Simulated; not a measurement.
# KSb, PBE: a self-consistent calculation at fixed positions

Program: an electronic-structure code (development build), plane waves with its own PAW datasets. The cell is a known structure type with other elements put in, at an estimated volume. It was generated, and needn't be a real material.

## Input

Lengths are in Å, energies in eV and positions fractional. Keys for the starting density, mixing and convergence are left out.

```yaml
crystal:
  lattice:
    - [0.0, 3.327009, 3.327009]
    - [3.327009, 0.0, 3.327009]
    - [3.327009, 3.327009, 0.0]
  atoms:
    - { symbol: K, position: [0.0, 0.0, 0.0] }
    - { symbol: Sb, position: [0.5, 0.5, 0.5] }
kpoints:
  mp_grid: { grid: [5, 5, 5], shift: [0.0, 0.0, 0.0] }
magnetization:
  spin_polarized: false
scf:
  occupations: { method: fermi_dirac }
  lower_state_search: "off"
hamiltonian:
  pseudopotentials: { kind: paw }
  xc: pbe
basis:
  ecutwfc: 420
```

## Result

- Free energy: -8021.4639 eV per cell, -4010.7320 eV per atom (its zero depends on the PAW datasets)
- Energy extrapolated to zero smearing: -8021.3963 eV per cell
- Valence electrons: 24
- k-points at the start of the run: 10
- Spin: not polarised

Electrons near each atom are the smooth valence density's integral over a sphere (radii in Å: K 1.40, Sb 1.40). The spheres may overlap, only waves up to 11 Å⁻¹ are summed, and the values aren't ionic charges.

| Atom | Electrons |
|---|---|
| K 1 | 7.90 |
| Sb 2 | 12.97 |

Long-wave Fourier components of the smooth valence density, as its integral over the cell times exp(-iG·r), in electrons:

| h k l | d, Å | Re | Im |
|---|---|---|---|
| 0 0 1 | 3.842 | -4.49 | 0.00 |
| 0 1 0 | 3.842 | -4.49 | 0.00 |
| 1 0 0 | 3.842 | -4.49 | 0.00 |
| 1 1 1 | 3.842 | -4.49 | 0.00 |
| 0 1 1 | 3.327 | 15.0 | 0.00 |
| 1 0 1 | 3.327 | 15.0 | 0.00 |
| 1 1 0 | 3.327 | 15.0 | 0.00 |
| 0 1 -1 | 2.353 | 10.9 | 0.00 |
| 1 0 -1 | 2.353 | 10.9 | 0.00 |
| 1 1 2 | 2.353 | 10.9 | 0.00 |
| 1 2 1 | 2.353 | 10.9 | 0.00 |
| 1 -1 0 | 2.353 | 10.9 | 0.00 |
| 2 1 1 | 2.353 | 10.9 | 0.00 |
| 0 1 2 | 2.006 | -2.89 | 0.00 |

This state isn't known to be the ground state.
